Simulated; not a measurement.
# Na2Sb2O4, a composed functional: a self-consistent calculation at fixed positions

Program: an electronic-structure code (development build), plane waves with its own PAW datasets. The cell is a known structure type with other elements put in, at an estimated volume. It was generated, and needn't be a real material.

## Input

Lengths are in Å, energies in eV and positions fractional. Keys for the starting density, mixing and convergence are left out.

```yaml
crystal:
  lattice:
    - [4.07887, 0.0, 0.0]
    - [2.039435, -5.954023, 0.0]
    - [0.0, 0.0, -5.952452]
  atoms:
    - { symbol: Na, position: [0.312, 0.376, 0.75] }
    - { symbol: Na, position: [0.688, 0.624, 0.25] }
    - { symbol: Sb, position: [0.984, 0.032, 0.75] }
    - { symbol: Sb, position: [0.016, 0.968, 0.25] }
    - { symbol: O, position: [0.118, 0.764, 0.0] }
    - { symbol: O, position: [0.882, 0.236, 0.5] }
    - { symbol: O, position: [0.882, 0.236, 0.0] }
    - { symbol: O, position: [0.118, 0.764, 0.5] }
kpoints:
  mp_grid: { grid: [5, 3, 3], shift: [0.0, 0.0, 0.0] }
magnetization:
  spin_polarized: false
scf:
  occupations: { method: fermi_dirac }
  lower_state_search: "off"
hamiltonian:
  pseudopotentials: { kind: paw }
  xc: { exchange: { rpbe: 0.46, pbe: 0.54 }, correlation: vwn5 }
basis:
  ecutwfc: 420
```

## Result

- Free energy: -18394.5669 eV per cell, -2299.3209 eV per atom (its zero depends on the PAW datasets)
- Energy extrapolated to zero smearing: -18394.5424 eV per cell
- Valence electrons: 72
- k-points at the start of the run: 16
- Spin: not polarised

Electrons near each atom are the smooth valence density's integral over a sphere (radii in Å: Na 1.40, Sb 1.40, O 0.95). The spheres may overlap, only waves up to 11 Å⁻¹ are summed, and the values aren't ionic charges.

| Atom | Electrons |
|---|---|
| Na 1 | 8.25 |
| Na 2 | 8.25 |
| Sb 3 | 13.59 |
| Sb 4 | 13.59 |
| O 5 | 5.73 |
| O 6 | 5.73 |
| O 7 | 5.73 |
| O 8 | 5.73 |

Long-wave Fourier components of the smooth valence density, as the integral over the cell of the density times exp(-iG·r), in electrons:

| h k l | d, Å | Re | Im |
|---|---|---|---|
| 0 1 0 | 5.954 | 15.3 | 0.00 |
| 0 1 1 | 4.210 | 14.8 | 0.00 |
| 0 1 -1 | 4.210 | -14.8 | 0.00 |
| 1 0 0 | 3.859 | 30.2 | 0.00 |
| 1 1 0 | 3.859 | 30.2 | 0.00 |
| 1 0 1 | 3.238 | 10.8 | 0.00 |
| 1 0 -1 | 3.238 | -10.8 | 0.00 |
| 1 1 1 | 3.238 | -10.8 | 0.00 |
| 1 1 -1 | 3.238 | 10.8 | 0.00 |
| 0 2 0 | 2.977 | -1.42 | 0.00 |
| 0 0 2 | 2.976 | -12.7 | 0.00 |
| 1 2 0 | 2.845 | 17.3 | 0.00 |
| 1 -1 0 | 2.845 | 17.3 | 0.00 |
| 0 2 1 | 2.663 | -6.35 | 0.00 |

This state isn't known to be the ground state.
